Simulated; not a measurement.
# Tl3F6Bi, a composed functional: a self-consistent calculation at fixed positions

Program: an electronic-structure code (development build), plane waves with its own PAW datasets. The cell is a known structure type with other elements put in, then strained and with its atoms displaced. It was generated, and needn't be a real material.

## Input

Lengths are in Å, energies in eV and positions fractional. Keys for the starting density, mixing and convergence are left out.

```yaml
crystal:
  lattice:
    - [0.007218, 4.649461, 4.655493]
    - [4.689638, -0.001393, 4.664103]
    - [4.67201, 4.640443, 0.016235]
  atoms:
    - { symbol: Tl, position: [0.495401, 0.526632, 0.483649] }
    - { symbol: Tl, position: [0.245909, 0.246749, 0.27529] }
    - { symbol: Tl, position: [0.725823, 0.736224, 0.760713] }
    - { symbol: F, position: [0.78708, 0.247763, 0.228676] }
    - { symbol: F, position: [0.212036, 0.754027, 0.233709] }
    - { symbol: F, position: [0.259873, 0.75913, 0.764501] }
    - { symbol: F, position: [0.736977, 0.250285, 0.750774] }
    - { symbol: F, position: [0.216101, 0.21752, 0.795719] }
    - { symbol: F, position: [0.753401, 0.783099, 0.242292] }
    - { symbol: Bi, position: [0.008939, 0.989096, 0.000193] }
kpoints:
  mp_grid: { grid: [4, 4, 4], shift: [0.0, 0.0, 0.0] }
magnetization:
  spin_polarized: false
scf:
  occupations: { method: fermi_dirac }
  lower_state_search: "off"
hamiltonian:
  pseudopotentials: { kind: paw }
  xc: { exchange: { slater: 0.22, pbe: 0.78 }, correlation: lda }
basis:
  ecutwfc: 420
```

## Result

- Free energy: -51642.4112 eV per cell, -5164.2411 eV per atom (its zero depends on the PAW datasets)
- Energy extrapolated to zero smearing: -51642.4110 eV per cell
- Valence electrons: 96
- k-points at the start of the run: 36
- Spin: not polarised

Electrons near each atom are the smooth valence density's integral over a sphere (radii in Å: Tl 1.40, F 0.96, Bi 1.40). The spheres may overlap, only waves up to 11 Å⁻¹ are summed, and the values aren't ionic charges.

| Atom | Electrons |
|---|---|
| Tl 1 | 11.26 |
| Tl 2 | 11.07 |
| Tl 3 | 11.07 |
| F 4 | 6.68 |
| F 5 | 6.75 |
| F 6 | 6.71 |
| F 7 | 6.68 |
| F 8 | 6.74 |
| F 9 | 6.72 |
| Bi 10 | 12.96 |

Long-wave Fourier components of the smooth valence density, as its integral over the cell times exp(-iG·r), in electrons:

| h k l | d, Å | Re | Im |
|---|---|---|---|
| 0 1 0 | 5.389 | 4.05 | 2.37 |
| 1 1 1 | 5.387 | 8.57 | 0.73 |
| 1 0 0 | 5.376 | 3.65 | -0.82 |
| 0 0 1 | 5.362 | 4.78 | -1.14 |
| 0 1 1 | 4.677 | 14.4 | 0.14 |
| 1 1 0 | 4.652 | 14.9 | -5.28 |
| 1 0 1 | 4.646 | 14.6 | -3.36 |
| 1 2 1 | 3.307 | 20.1 | 4.77 |
| 1 -1 0 | 3.300 | 19.9 | 1.63 |
| 1 1 2 | 3.292 | 20.1 | -3.55 |
| 2 1 1 | 3.290 | 20.2 | -6.68 |
| 1 0 -1 | 3.289 | 20.4 | 2.86 |
| 0 1 -1 | 3.284 | 20.1 | -0.04 |
| 0 2 1 | 2.823 | 2.72 | 2.21 |

This state isn't known to be the ground state.
